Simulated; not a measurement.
# Ni7Sn4V4, a composed functional: a self-consistent calculation at fixed positions

Program: an electronic-structure code (development build), plane waves with its own PAW datasets. The cell is a crystal's, with a point defect. It was generated, and needn't be a real material.

## Input

Lengths are in Å, energies in eV and positions fractional. Keys for the starting density, mixing and convergence are left out.

```yaml
crystal:
  lattice:
    - [-3.071595, 0.006534, 3.067987]
    - [3.082393, -6.178696, 3.065718]
    - [3.080962, 6.190332, 3.090421]
  atoms:
    - { symbol: Ni, position: [0.002649, 0.120397, 0.387968], spin: 2.0 }
    - { symbol: Ni, position: [0.919912, 0.639368, 0.92449], spin: 2.0 }
    - { symbol: Ni, position: [0.391595, 0.110761, 0.882013], spin: 2.0 }
    - { symbol: Ni, position: [0.477784, 0.589786, 0.358037], spin: 2.0 }
    - { symbol: Ni, position: [0.015067, 0.883406, 0.63986], spin: 2.0 }
    - { symbol: Ni, position: [0.490523, 0.377239, 0.622499], spin: 2.0 }
    - { symbol: Ni, position: [0.465704, 0.882286, 0.136201], spin: 2.0 }
    - { symbol: Sn, position: [0.040902, 0.011588, 0.015123] }
    - { symbol: Sn, position: [0.000356, 0.497496, 0.503881] }
    - { symbol: Sn, position: [0.506357, 0.028467, 0.489328] }
    - { symbol: Sn, position: [0.468007, 0.513332, 0.990201] }
    - { symbol: V, position: [0.041601, 0.22908, 0.767885], spin: 2.0 }
    - { symbol: V, position: [0.980986, 0.742291, 0.25946], spin: 2.0 }
    - { symbol: V, position: [0.513095, 0.243628, 0.255404], spin: 2.0 }
    - { symbol: V, position: [0.522381, 0.715326, 0.752491], spin: 2.0 }
kpoints:
  mp_grid: { grid: [4, 3, 3], shift: [0.0, 0.5, 0.5] }
magnetization:
  spin_polarized: true
scf:
  occupations: { method: cold, width: 0.0143 }
hamiltonian:
  pseudopotentials: { kind: paw }
  xc: { exchange: { slater: 0.34, b88: 0.66 }, correlation: lda }
basis:
  ecutwfc: 420
```

## Result

- Free energy: -76656.5312 eV per cell, -5110.4354 eV per atom (its zero depends on the PAW datasets)
- Energy extrapolated to zero smearing: -76656.5312 eV per cell
- Valence electrons: 234
- k-points at the start of the run: 19
- Spin: collinear

Electrons near each atom are the smooth valence density's integral over a sphere (radii in Å: Ni 1.38, Sn 1.40, V 1.40). The spheres may overlap, only waves up to 11 Å⁻¹ are summed, and the values aren't ionic charges. The spin moments are the program's own, from other spheres that don't overlap.

| Atom | Electrons | Spin moment, μB |
|---|---|---|
| Ni 1 | 17.87 | 0.02 |
| Ni 2 | 17.97 | 0.02 |
| Ni 3 | 18.26 | -0.01 |
| Ni 4 | 17.71 | 0.02 |
| Ni 5 | 17.68 | -0.02 |
| Ni 6 | 17.92 | -0.01 |
| Ni 7 | 17.89 | 0.04 |
| Sn 8 | 12.75 | 0.00 |
| Sn 9 | 12.45 | -0.01 |
| Sn 10 | 12.57 | 0.00 |
| Sn 11 | 12.58 | 0.00 |
| V 12 | 12.30 | -0.84 |
| V 13 | 12.01 | 1.01 |
| V 14 | 12.07 | 1.26 |
| V 15 | 12.11 | -0.99 |

Long-wave Fourier components of the smooth valence density, as its integral over the cell times exp(-iG·r), in electrons:

| h k l | d, Å | Re | Im |
|---|---|---|---|
| 0 0 1 | 7.131 | -7.53 | 6.09 |
| 0 1 0 | 7.113 | 11.9 | 8.11 |
| 0 1 -1 | 6.184 | -0.05 | 21.4 |
| 0 1 1 | 4.356 | 16.2 | 10.7 |
| 1 0 0 | 4.341 | -14.0 | -14.1 |
| 0 1 -2 | 3.731 | -16.7 | 7.27 |
| 0 2 -1 | 3.723 | 4.09 | -10.7 |
| 1 -1 0 | 3.710 | 31.4 | -24.3 |
| 1 0 1 | 3.709 | -3.34 | 6.55 |
| 1 0 -1 | 3.707 | -10.4 | -15.9 |
| 1 1 0 | 3.701 | 6.79 | -3.32 |
| 0 0 2 | 3.566 | 4.88 | 16.0 |
| 1 -1 1 | 3.558 | 9.09 | -0.78 |
| 0 2 0 | 3.557 | 11.0 | -26.9 |

A later search on this cell and these settings reached a state 1.3 meV per atom lower, so the state above isn't the ground state.
